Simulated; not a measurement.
# Se4Fe2K2, BLYP: a self-consistent calculation at fixed positions

Program: an electronic-structure code (development build), plane waves with its own PAW datasets. The cell is a known structure type with other elements put in, at an estimated volume. It was generated, and needn't be a real material.

## Input

Lengths are in Å, energies in eV and positions fractional. Keys for the starting density, mixing and convergence are left out.

```yaml
crystal:
  lattice:
    - [3.640985, 5.825576, 0.0]
    - [3.640985, -5.825576, 0.0]
    - [2.134485, 0.0, -5.153104]
  atoms:
    - { symbol: Se, position: [0.306, 0.084, 0.9] }
    - { symbol: Se, position: [0.916, 0.694, 0.6] }
    - { symbol: Se, position: [0.694, 0.916, 0.1] }
    - { symbol: Se, position: [0.084, 0.306, 0.4] }
    - { symbol: Fe, position: [0.992, 0.008, 0.75] }
    - { symbol: Fe, position: [0.008, 0.992, 0.25] }
    - { symbol: K, position: [0.355, 0.645, 0.75] }
    - { symbol: K, position: [0.645, 0.355, 0.25] }
kpoints:
  mp_grid: { grid: [3, 3, 4], shift: [0.0, 0.0, 0.5] }
magnetization:
  spin_polarized: false
scf:
  occupations: { method: gaussian, width: 0.0138 }
  lower_state_search: "off"
hamiltonian:
  pseudopotentials: { kind: paw }
  xc: blyp
basis:
  ecutwfc: 420
```

## Result

- Free energy: -33989.3704 eV per cell, -4248.6713 eV per atom (its zero depends on the PAW datasets)
- Energy extrapolated to zero smearing: -33989.3699 eV per cell
- Valence electrons: 114
- k-points at the start of the run: 12
- Spin: not polarised

Electrons near each atom are the smooth valence density's integral over a sphere (radii in Å: Se 1.40, Fe 1.40, K 1.40). The spheres may overlap, only waves up to 11 Å⁻¹ are summed, and the values aren't ionic charges.

| Atom | Electrons |
|---|---|
| Se 1 | 15.11 |
| Se 2 | 15.11 |
| Se 3 | 15.11 |
| Se 4 | 15.11 |
| Fe 5 | 15.94 |
| Fe 6 | 15.94 |
| K 7 | 7.79 |
| K 8 | 7.79 |

Long-wave Fourier components of the smooth valence density, as its integral over the cell times exp(-iG·r), in electrons:

| h k l | d, Å | Re | Im |
|---|---|---|---|
| 0 1 0 | 5.826 | 34.7 | 0.00 |
| 1 0 0 | 5.826 | 34.7 | 0.00 |
| 1 -1 0 | 5.826 | 35.1 | 0.00 |
| 0 1 1 | 4.712 | 10.3 | 0.00 |
| 1 0 1 | 4.712 | -10.3 | 0.00 |
| 1 -1 1 | 3.860 | 14.6 | 0.00 |
| 1 -1 -1 | 3.860 | -14.6 | 0.00 |
| 1 1 0 | 3.364 | -0.62 | 0.00 |
| 1 -2 0 | 3.364 | 26.1 | 0.00 |
| 2 -1 0 | 3.364 | 26.1 | 0.00 |
| 0 1 -1 | 3.348 | 36.3 | 0.00 |
| 1 0 -1 | 3.348 | -36.3 | 0.00 |
| 1 -2 -1 | 3.101 | 21.1 | 0.00 |
| 2 -1 1 | 3.101 | -21.1 | 0.00 |

This state isn't known to be the ground state.
